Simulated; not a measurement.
# TmS, PBEsol with spin-orbit coupling: a self-consistent calculation at fixed positions

Program: an electronic-structure code (development build), plane waves with its own PAW datasets. The cell is a known structure type with other elements put in, then strained and with its atoms displaced. It was generated, and needn't be a real material.

## Input

Lengths are in Å, energies in eV and positions fractional. Keys for the starting density, mixing and convergence are left out.

```yaml
crystal:
  lattice:
    - [-0.01007, 2.663082, 2.723282]
    - [2.673221, -0.010363, 2.723574]
    - [2.645029, 2.635183, 0.01783]
  atoms:
    - { symbol: Tm, position: [0.524523, 0.440386, 0.498647], spin: 2, spin_axis: [0.70842, 0.70578, 0.00478] }
    - { symbol: S, position: [0.948782, 0.963877, 0.007332] }
kpoints:
  mp_grid: { grid: [6, 6, 6], shift: [0.5, 0.0, 0.0] }
magnetization:
  noncollinear: true
  spin_orbit: true
scf:
  occupations: { method: fermi_dirac }
hamiltonian:
  pseudopotentials: { kind: paw_fr }
  xc: pbesol
basis:
  ecutwfc: 420
```

## Result

- Free energy: -13699.5737 eV per cell, -6849.7869 eV per atom (its zero depends on the PAW datasets)
- Energy extrapolated to zero smearing: -13699.4700 eV per cell
- Valence electrons: 29
- k-points at the start of the run: 216
- Spin: spinor wavefunctions
- Total spin moment of the cell: about (0.5, 0.6, -0.5) μB

Electrons near each atom are the smooth valence density's integral over a sphere (radii in Å: Tm 1.40, S 1.32). The spheres may overlap, only waves up to 11 Å⁻¹ are summed, and the values aren't ionic charges. The spin moments are the program's own, under a smooth weight round each atom that overlaps its neighbours', so an atom can show some of a neighbour's spin and they needn't add up to the total.

| Atom | Electrons | Spin moment (x, y, z), μB |
|---|---|---|
| Tm 1 | 21.15 | 0.52, 0.57, -0.49 |
| S 2 | 5.60 | 0.00, 0.00, 0.00 |

Long-wave Fourier components of the smooth valence density, as its integral over the cell times exp(-iG·r), in electrons:

| h k l | d, Å | Re | Im |
|---|---|---|---|
| 0 1 0 | 3.107 | -12.2 | -5.26 |
| 1 0 0 | 3.106 | -13.2 | 3.40 |
| 1 1 1 | 3.090 | -13.2 | -2.27 |
| 0 0 1 | 3.063 | -13.2 | -0.27 |
| 1 1 0 | 2.714 | 16.4 | 4.40 |
| 0 1 1 | 2.664 | 15.7 | 5.85 |
| 1 0 1 | 2.654 | 16.4 | -1.54 |
| 1 2 1 | 1.908 | 9.57 | 6.69 |
| 2 1 1 | 1.904 | 11.4 | 1.29 |
| 1 0 -1 | 1.895 | 11.4 | -1.55 |
| 1 -1 0 | 1.894 | 10.1 | -5.45 |
| 0 1 -1 | 1.891 | 10.8 | 4.07 |
| 1 1 2 | 1.867 | 11.0 | 2.78 |
| 2 2 1 | 1.635 | -8.24 | -3.89 |

This state isn't known to be the ground state. An open f shell has many self-consistent states, and a run often ends in a higher one.
